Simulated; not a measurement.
# SnAuPd, r2SCAN with spin-orbit coupling: a self-consistent calculation at fixed positions

Program: an electronic-structure code (development build), plane waves with its own PAW datasets. The cell is a known structure type with other elements put in, then strained and with its atoms displaced. It was generated, and needn't be a real material.

## Input

Lengths are in Å, energies in eV and positions fractional. Keys for the starting density, mixing and convergence are left out.

```yaml
crystal:
  lattice:
    - [-0.063879, 3.162945, 3.163769]
    - [3.179614, -0.017397, 3.117287]
    - [3.145145, 3.081994, 0.017072]
  atoms:
    - { symbol: Sn, position: [0.004667, 0.986753, 0.010325] }
    - { symbol: Au, position: [0.244675, 0.25995, 0.211958] }
    - { symbol: Pd, position: [0.526436, 0.485303, 0.501557] }
kpoints:
  mp_grid: { grid: [5, 5, 5], shift: [0.5, 0.5, 0.0] }
magnetization:
  noncollinear: true
  spin_orbit: true
scf:
  occupations: { method: fermi_dirac, width: 0.0162 }
hamiltonian:
  pseudopotentials: { kind: paw_fr }
  xc: r2scan
basis:
  ecutwfc: 500
```

## Result

- Free energy: -26145.6262 eV per cell, -8715.2087 eV per atom (its zero depends on the PAW datasets)
- Energy extrapolated to zero smearing: -26145.6259 eV per cell
- Valence electrons: 51
- k-points at the start of the run: 63
- Spin: spinor wavefunctions, with every site's spin moment under 0.01 μB

Electrons near each atom are the smooth valence density's integral over a sphere (radii in Å: Sn 1.40, Au 1.40, Pd 1.40). The spheres may overlap, only waves up to 11 Å⁻¹ are summed, and the values aren't ionic charges.

| Atom | Electrons |
|---|---|
| Sn 1 | 12.24 |
| Au 2 | 18.10 |
| Pd 3 | 17.29 |

Long-wave Fourier components of the smooth valence density, as its integral over the cell times exp(-iG·r), in electrons:

| h k l | d, Å | Re | Im |
|---|---|---|---|
| 1 0 0 | 3.713 | -3.30 | -11.7 |
| 0 1 0 | 3.640 | -4.76 | -13.9 |
| 1 1 1 | 3.615 | -6.69 | 14.2 |
| 0 0 1 | 3.588 | -0.74 | -13.5 |
| 0 1 1 | 3.193 | 8.58 | -1.00 |
| 1 1 0 | 3.131 | 8.30 | -0.09 |
| 1 0 1 | 3.130 | 8.55 | -6.19 |
| 1 -1 0 | 2.271 | 23.1 | -2.12 |
| 1 0 -1 | 2.246 | 22.9 | -2.86 |
| 2 1 1 | 2.236 | 22.5 | -0.36 |
| 1 2 1 | 2.226 | 22.8 | 1.73 |
| 1 1 2 | 2.201 | 21.7 | 2.31 |
| 0 1 -1 | 2.192 | 22.0 | -0.68 |
| 1 -1 -1 | 1.944 | -0.93 | 8.08 |

This state isn't known to be the ground state.
